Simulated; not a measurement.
# Ba2Os2Cl6, PBE: a self-consistent calculation at fixed positions

Program: an electronic-structure code (development build), plane waves with its own PAW datasets. The cell is a known structure type with other elements put in, then strained and with its atoms displaced. It was generated, and needn't be a real material.

## Input

Lengths are in Å, energies in eV and positions fractional. Keys for the starting density, mixing and convergence are left out.

```yaml
crystal:
  lattice:
    - [7.046705, -0.039389, -0.146493]
    - [-3.557464, 5.984856, 0.288264]
    - [-0.115327, 0.195458, 5.306672]
  atoms:
    - { symbol: Ba, position: [0.327533, 0.668631, 0.247312] }
    - { symbol: Ba, position: [0.643716, 0.320329, 0.734478] }
    - { symbol: Os, position: [0.002082, 0.002083, 0.98902] }
    - { symbol: Os, position: [0.992112, 0.98941, 0.511095] }
    - { symbol: Cl, position: [0.159972, 0.339457, 0.739472] }
    - { symbol: Cl, position: [0.655263, 0.813598, 0.745979] }
    - { symbol: Cl, position: [0.158491, 0.809768, 0.71953] }
    - { symbol: Cl, position: [0.829551, 0.6727, 0.25142] }
    - { symbol: Cl, position: [0.355224, 0.18084, 0.235164] }
    - { symbol: Cl, position: [0.831364, 0.185751, 0.246159] }
kpoints:
  mp_grid: { grid: [3, 3, 4], shift: [0.0, 0.0, 0.0] }
magnetization:
  spin_polarized: false
scf:
  occupations: { method: fermi_dirac }
  lower_state_search: "off"
hamiltonian:
  pseudopotentials: { kind: paw }
  xc: pbe
basis:
  ecutwfc: 420
```

## Result

- Free energy: -41151.1116 eV per cell, -4115.1112 eV per atom (its zero depends on the PAW datasets)
- Energy extrapolated to zero smearing: -41150.9678 eV per cell
- Valence electrons: 94
- k-points at the start of the run: 19
- Spin: not polarised

Electrons near each atom are the smooth valence density's integral over a sphere (radii in Å: Ba 1.40, Os 1.40, Cl 1.28). The spheres may overlap, only waves up to 11 Å⁻¹ are summed, and the values aren't ionic charges.

| Atom | Electrons |
|---|---|
| Ba 1 | 7.32 |
| Ba 2 | 7.32 |
| Os 3 | 15.11 |
| Os 4 | 15.13 |
| Cl 5 | 6.40 |
| Cl 6 | 6.37 |
| Cl 7 | 6.38 |
| Cl 8 | 6.41 |
| Cl 9 | 6.30 |
| Cl 10 | 6.29 |

Long-wave Fourier components of the smooth valence density, as its integral over the cell times exp(-iG·r), in electrons:

| h k l | d, Å | Re | Im |
|---|---|---|---|
| 1 -1 0 | 6.085 | 25.1 | -0.66 |
| 1 0 0 | 6.037 | 24.8 | 0.39 |
| 0 1 0 | 5.953 | 24.2 | 0.86 |
| 0 0 1 | 5.293 | -1.50 | 1.72 |
| 1 -1 -1 | 4.147 | 0.57 | -1.38 |
| 0 1 1 | 4.106 | 0.14 | -0.32 |
| 1 0 1 | 3.982 | -0.43 | 1.02 |
| 1 0 -1 | 3.978 | -0.62 | -2.10 |
| 1 -1 1 | 3.856 | 0.56 | 2.87 |
| 0 1 -1 | 3.820 | 0.62 | -2.87 |
| 2 -1 0 | 3.521 | 21.2 | 2.65 |
| 1 -2 0 | 3.471 | 21.3 | -2.09 |
| 1 1 0 | 3.444 | 20.9 | 2.54 |
| 2 -2 0 | 3.042 | 5.74 | -0.96 |

This state isn't known to be the ground state.
